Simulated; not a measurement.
# GaAuLi2C, r2SCAN: a self-consistent calculation at fixed positions

Program: an electronic-structure code (development build), plane waves with its own PAW datasets. The cell is a crystal's, with a point defect. It was generated, and needn't be a real material.

## Input

Lengths are in Å, energies in eV and positions fractional. Keys for the starting density, mixing and convergence are left out.

```yaml
crystal:
  lattice:
    - [0.03986, 3.157632, 3.197307]
    - [3.257258, -0.019652, 3.256819]
    - [3.235227, 3.195113, 0.002378]
  atoms:
    - { symbol: Ga, position: [0.001904, 0.003698, 0.995147] }
    - { symbol: Au, position: [0.760955, 0.742599, 0.746122] }
    - { symbol: Li, position: [0.504559, 0.499488, 0.49736] }
    - { symbol: Li, position: [0.256001, 0.249669, 0.250132] }
    - { symbol: C, position: [0.126877, 0.652694, 0.343755] }
kpoints:
  mp_grid: { grid: [5, 5, 5], shift: [0.0, 0.0, 0.0] }
magnetization:
  spin_polarized: false
scf:
  occupations: { method: tetrahedron }
  lower_state_search: "off"
hamiltonian:
  pseudopotentials: { kind: paw }
  xc: r2scan
basis:
  ecutwfc: 500
```

## Result

- Free energy: -17612.4468 eV per cell, -3522.4894 eV per atom (its zero depends on the PAW datasets)
- Valence electrons: 42
- k-points at the start of the run: 63
- Spin: not polarised

Electrons near each atom are the smooth valence density's integral over a sphere (radii in Å: Ga 1.40, Au 1.40, Li 1.40, C 1.06). The spheres may overlap, only waves up to 11 Å⁻¹ are summed, and the values aren't ionic charges.

| Atom | Electrons |
|---|---|
| Ga 1 | 12.70 |
| Au 2 | 18.27 |
| Li 3 | 3.28 |
| Li 4 | 3.16 |
| C 5 | 4.30 |

Long-wave Fourier components of the smooth valence density, as its integral over the cell times exp(-iG·r), in electrons:

| h k l | d, Å | Re | Im |
|---|---|---|---|
| 0 1 0 | 3.748 | 5.63 | 13.8 |
| 1 1 1 | 3.718 | 10.3 | -13.7 |
| 0 0 1 | 3.715 | 6.04 | 9.45 |
| 1 0 0 | 3.657 | 10.8 | 9.30 |
| 0 1 1 | 3.226 | -0.28 | -0.57 |
| 1 1 0 | 3.225 | -2.43 | 2.63 |
| 1 0 1 | 3.186 | -5.48 | 0.39 |
| 1 2 1 | 2.303 | 19.7 | 1.73 |
| 0 1 -1 | 2.287 | 18.8 | -1.84 |
| 1 1 2 | 2.273 | 17.8 | 0.04 |
| 1 -1 0 | 2.260 | 17.6 | -1.25 |
| 1 0 -1 | 2.259 | 19.8 | 0.40 |
| 2 1 1 | 2.246 | 19.0 | -2.43 |
| 1 2 0 | 1.962 | 4.50 | -6.16 |

This state isn't known to be the ground state.
